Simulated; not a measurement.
# N4C2Cl4Sr4, PBE: a self-consistent calculation at fixed positions

Program: an electronic-structure code (development build), plane waves with its own PAW datasets. The cell is a slab in vacuum. It was generated, and needn't be a real material.

## Input

Lengths are in Å, energies in eV and positions fractional. Keys for the starting density, mixing and convergence are left out.

```yaml
crystal:
  lattice:
    - [7.446597, 0.0, 0.0]
    - [0.309545, 4.023524, 0.0]
    - [0.0, 0.0, 25.10230781]
  atoms:
    - { symbol: "N", position: [0.559202, 0.068654, 0.32719453] }
    - { symbol: "N", position: [0.623866, 0.650853, 0.5229467] }
    - { symbol: "N", position: [0.486646, 0.612781, 0.43112606] }
    - { symbol: "N", position: [0.548328, 0.187076, 0.6273383] }
    - { symbol: C, position: [0.552379, 0.624799, 0.47684139] }
    - { symbol: C, position: [0.620351, 0.20109, 0.67280547] }
    - { symbol: Cl, position: [0.887724, 0.113167, 0.42624577] }
    - { symbol: Cl, position: [0.953475, 0.678884, 0.62288988] }
    - { symbol: Cl, position: [0.157286, 0.565706, 0.3335912] }
    - { symbol: Cl, position: [0.223145, 0.147793, 0.52764006] }
    - { symbol: Sr, position: [0.300241, 0.098075, 0.40644906] }
    - { symbol: Sr, position: [0.368618, 0.668951, 0.60139631] }
    - { symbol: Sr, position: [0.747646, 0.570061, 0.35322757] }
    - { symbol: Sr, position: [0.805893, 0.142986, 0.5495091] }
kpoints:
  mp_grid: { grid: [3, 5, 1], shift: [0.5, 0.0, 0.0] }
magnetization:
  spin_polarized: false
scf:
  occupations: { method: fermi_dirac }
hamiltonian:
  pseudopotentials: { kind: paw }
  xc: pbe
basis:
  ecutwfc: 420
```

## Result

- Free energy: -20546.3862 eV per cell, -1467.5990 eV per atom (its zero depends on the PAW datasets)
- Energy extrapolated to zero smearing: -20546.2194 eV per cell
- Valence electrons: 96
- k-points at the start of the run: 8
- Spin: not polarised

Electrons near each atom are the smooth valence density's integral over a sphere (radii in Å: N 1.02, C 1.06, Cl 1.28, Sr 1.40). The spheres may overlap, only waves up to 11 Å⁻¹ are summed, and the values aren't ionic charges.

| Atom | Electrons |
|---|---|
| N 1 | 4.35 |
| N 2 | 5.23 |
| N 3 | 5.29 |
| N 4 | 5.24 |
| C 5 | 5.00 |
| C 6 | 4.06 |
| Cl 7 | 6.26 |
| Cl 8 | 6.23 |
| Cl 9 | 6.22 |
| Cl 10 | 6.26 |
| Sr 11 | 8.07 |
| Sr 12 | 8.05 |
| Sr 13 | 8.06 |
| Sr 14 | 8.05 |

Long-wave Fourier components of the smooth valence density, as the integral over the cell of the density times exp(-iG·r), in electrons:

| h k l | d, Å | Re | Im |
|---|---|---|---|
| 0 0 1 | 25.102 | -73.9 | -6.76 |
| 0 0 2 | 12.551 | 25.1 | 4.94 |
| 0 0 3 | 8.367 | 14.6 | 4.16 |
| 1 0 0 | 7.425 | -13.2 | 6.33 |
| 1 0 1 | 7.120 | 8.09 | -5.44 |
| 1 0 -1 | 7.120 | 11.9 | -3.02 |
| 1 0 2 | 6.390 | -1.24 | 1.09 |
| 1 0 -2 | 6.390 | -5.46 | -0.68 |
| 0 0 4 | 6.276 | -24.0 | -11.0 |
| 1 0 3 | 5.554 | -2.48 | 2.40 |
| 1 0 -3 | 5.554 | 0.16 | 0.33 |
| 0 0 5 | 5.021 | 11.1 | 8.86 |
| 1 0 4 | 4.793 | 2.66 | -1.83 |
| 1 0 -4 | 4.793 | -0.57 | 4.73 |

This state isn't known to be the ground state.
